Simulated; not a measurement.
# F12V2Hf2Se, r2SCAN: a self-consistent calculation at fixed positions

Program: an electronic-structure code (development build), plane waves with its own PAW datasets. The cell is a crystal's, with a point defect. It was generated, and needn't be a real material.

## Input

Lengths are in Å, energies in eV and positions fractional. Keys for the starting density, mixing and convergence are left out.

```yaml
crystal:
  lattice:
    - [-8.624925, 4.277625, 4.011552]
    - [4.308035, -0.039697, 4.042394]
    - [4.261987, 4.170322, 0.006351]
  atoms:
    - { symbol: F, position: [0.116296, 0.33048, 0.868271] }
    - { symbol: F, position: [0.612689, 0.888076, 0.341999] }
    - { symbol: F, position: [0.37807, 0.128129, 0.605244] }
    - { symbol: F, position: [0.856095, 0.619432, 0.104831] }
    - { symbol: F, position: [0.377895, 0.585364, 0.636395] }
    - { symbol: F, position: [0.865495, 0.084826, 0.14881] }
    - { symbol: F, position: [0.147892, 0.907269, 0.903008] }
    - { symbol: F, position: [0.623368, 0.395179, 0.386215] }
    - { symbol: F, position: [0.138603, 0.87622, 0.391365] }
    - { symbol: F, position: [0.635647, 0.385257, 0.869969] }
    - { symbol: F, position: [0.375756, 0.666641, 0.135227] }
    - { symbol: F, position: [0.853217, 0.082207, 0.621885] }
    - { symbol: V, position: [0.248351, 0.76553, 0.738979] }
    - { symbol: V, position: [0.7698, 0.237391, 0.244249] }
    - { symbol: Hf, position: [0.990509, 0.966828, 0.016543] }
    - { symbol: Hf, position: [0.523063, 0.484683, 0.538596] }
    - { symbol: Se, position: [0.86594, 0.542403, 0.69819] }
kpoints:
  mp_grid: { grid: [2, 4, 4], shift: [0.0, 0.5, 0.5] }
magnetization:
  spin_polarized: false
scf:
  occupations: { method: fermi_dirac }
  lower_state_search: "off"
hamiltonian:
  pseudopotentials: { kind: paw }
  xc: r2scan
basis:
  ecutwfc: 500
```

## Result

- Free energy: -52508.8273 eV per cell, -3088.7545 eV per atom (its zero depends on the PAW datasets)
- Energy extrapolated to zero smearing: -52508.4654 eV per cell
- Valence electrons: 178
- k-points at the start of the run: 16
- Spin: not polarised

Electrons near each atom are the smooth valence density's integral over a sphere (radii in Å: F 0.96, V 1.40, Hf 1.40, Se 1.40). The spheres may overlap, only waves up to 11 Å⁻¹ are summed, and the values aren't ionic charges.

| Atom | Electrons |
|---|---|
| F 1 | 6.76 |
| F 2 | 6.77 |
| F 3 | 6.78 |
| F 4 | 6.84 |
| F 5 | 6.72 |
| F 6 | 6.78 |
| F 7 | 6.72 |
| F 8 | 6.78 |
| F 9 | 6.75 |
| F 10 | 6.84 |
| F 11 | 6.69 |
| F 12 | 6.73 |
| V 13 | 11.84 |
| V 14 | 12.30 |
| Hf 15 | 23.92 |
| Hf 16 | 24.37 |
| Se 17 | 14.88 |

Long-wave Fourier components of the smooth valence density, as its integral over the cell times exp(-iG·r), in electrons:

| h k l | d, Å | Re | Im |
|---|---|---|---|
| 1 0 0 | 9.676 | 9.25 | 17.0 |
| 1 -1 -1 | 5.124 | -14.5 | 5.58 |
| 0 0 1 | 5.040 | -4.44 | 14.9 |
| 0 1 0 | 4.924 | -7.90 | 6.63 |
| 1 -1 0 | 4.857 | 19.2 | -20.2 |
| 2 0 0 | 4.838 | 14.2 | 12.6 |
| 0 1 1 | 4.799 | 28.4 | -16.2 |
| 1 0 -1 | 4.789 | 29.4 | -4.56 |
| 2 -1 -1 | 4.298 | 71.3 | -7.80 |
| 1 0 1 | 4.207 | 70.9 | -1.58 |
| 1 1 0 | 4.033 | 71.1 | -6.77 |
| 2 -1 0 | 3.926 | 3.26 | -4.29 |
| 2 0 -1 | 3.802 | 7.53 | 2.39 |
| 1 1 1 | 3.777 | 8.09 | -5.19 |

This state isn't known to be the ground state.
